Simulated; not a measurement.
# ZnAgF3Mn, r2SCAN +U: a self-consistent calculation at fixed positions

Program: an electronic-structure code (development build), plane waves with its own PAW datasets. The cell is a crystal's, with a point defect. It was generated, and needn't be a real material.

## Input

Lengths are in Å, energies in eV and positions fractional. Keys for the starting density, mixing and convergence are left out.

```yaml
crystal:
  lattice:
    - [4.106767, -0.062224, 0.004778]
    - [-0.062224, 4.15, -0.016338]
    - [0.004778, -0.016338, 4.072743]
  atoms:
    - { symbol: Zn, position: [0.491807, 0.500594, 0.499637] }
    - { symbol: Ag, position: [0.994983, 0.999251, 0.000895] }
    - { symbol: F, position: [0.505207, 0.500899, 0.008213] }
    - { symbol: F, position: [0.991926, 0.491832, 0.503237] }
    - { symbol: F, position: [0.502881, 0.997364, 0.505026] }
    - { symbol: Mn, position: [0.837798, 0.148263, 0.504926] }
kpoints:
  mp_grid: { grid: [5, 4, 5], shift: [0.0, 0.0, 0.0] }
magnetization:
  spin_polarized: true
scf:
  occupations: { method: tetrahedron }
hamiltonian:
  pseudopotentials: { kind: paw }
  xc: r2scan
  hubbard:
    projectors: all-electron-ortho-atomic
    sites: [{ species: Mn, l: d, u_eff: 5.44 }]
basis:
  ecutwfc: 500
```

## Result

- Free energy: -17252.1868 eV per cell, -2875.3645 eV per atom (its zero depends on the PAW datasets)
- Valence electrons: 67
- k-points at the start of the run: 51
- Spin: collinear
- Total spin moment of the cell: about 3.0 μB

Electrons near each atom are the smooth valence density's integral over a sphere (radii in Å: Zn 1.40, Ag 1.40, F 0.96, Mn 1.40). The spheres may overlap, only waves up to 11 Å⁻¹ are summed, and the values aren't ionic charges. The spin moments are the program's own, from other spheres that don't overlap.

| Atom | Electrons | Spin moment, μB |
|---|---|---|
| Zn 1 | 11.87 | 0.00 |
| Ag 2 | 18.34 | 0.05 |
| F 3 | 6.73 | -0.01 |
| F 4 | 7.07 | 0.03 |
| F 5 | 7.15 | 0.03 |
| Mn 6 | 18.69 | 2.04 |

Eigenvalues of the Hubbard occupation matrices (spin up; spin down):

- Mn 6 3d: 0.49 0.97 0.97 0.97 0.99; 0.05 0.09 0.11 0.28 0.88

Long-wave Fourier components of the smooth valence density, as its integral over the cell times exp(-iG·r), in electrons:

| h k l | d, Å | Re | Im |
|---|---|---|---|
| 0 1 0 | 4.149 | 6.64 | -9.93 |
| 1 0 0 | 4.105 | 5.72 | 11.0 |
| 0 0 1 | 4.073 | -12.5 | 0.26 |
| 1 -1 0 | 2.963 | 11.7 | 10.5 |
| 0 1 -1 | 2.918 | 8.87 | 8.00 |
| 0 1 1 | 2.895 | 9.34 | 8.91 |
| 1 0 1 | 2.894 | 9.54 | -7.75 |
| 1 0 -1 | 2.888 | 10.1 | -8.41 |
| 1 1 0 | 2.875 | 25.5 | 1.01 |
| 1 -1 1 | 2.404 | 20.4 | -9.21 |
| 1 -1 -1 | 2.388 | 20.8 | -7.83 |
| 1 1 -1 | 2.353 | 7.97 | -0.20 |
| 1 1 1 | 2.344 | 7.89 | -0.76 |
| 0 2 0 | 2.074 | 25.8 | -7.03 |

This state isn't known to be the ground state.
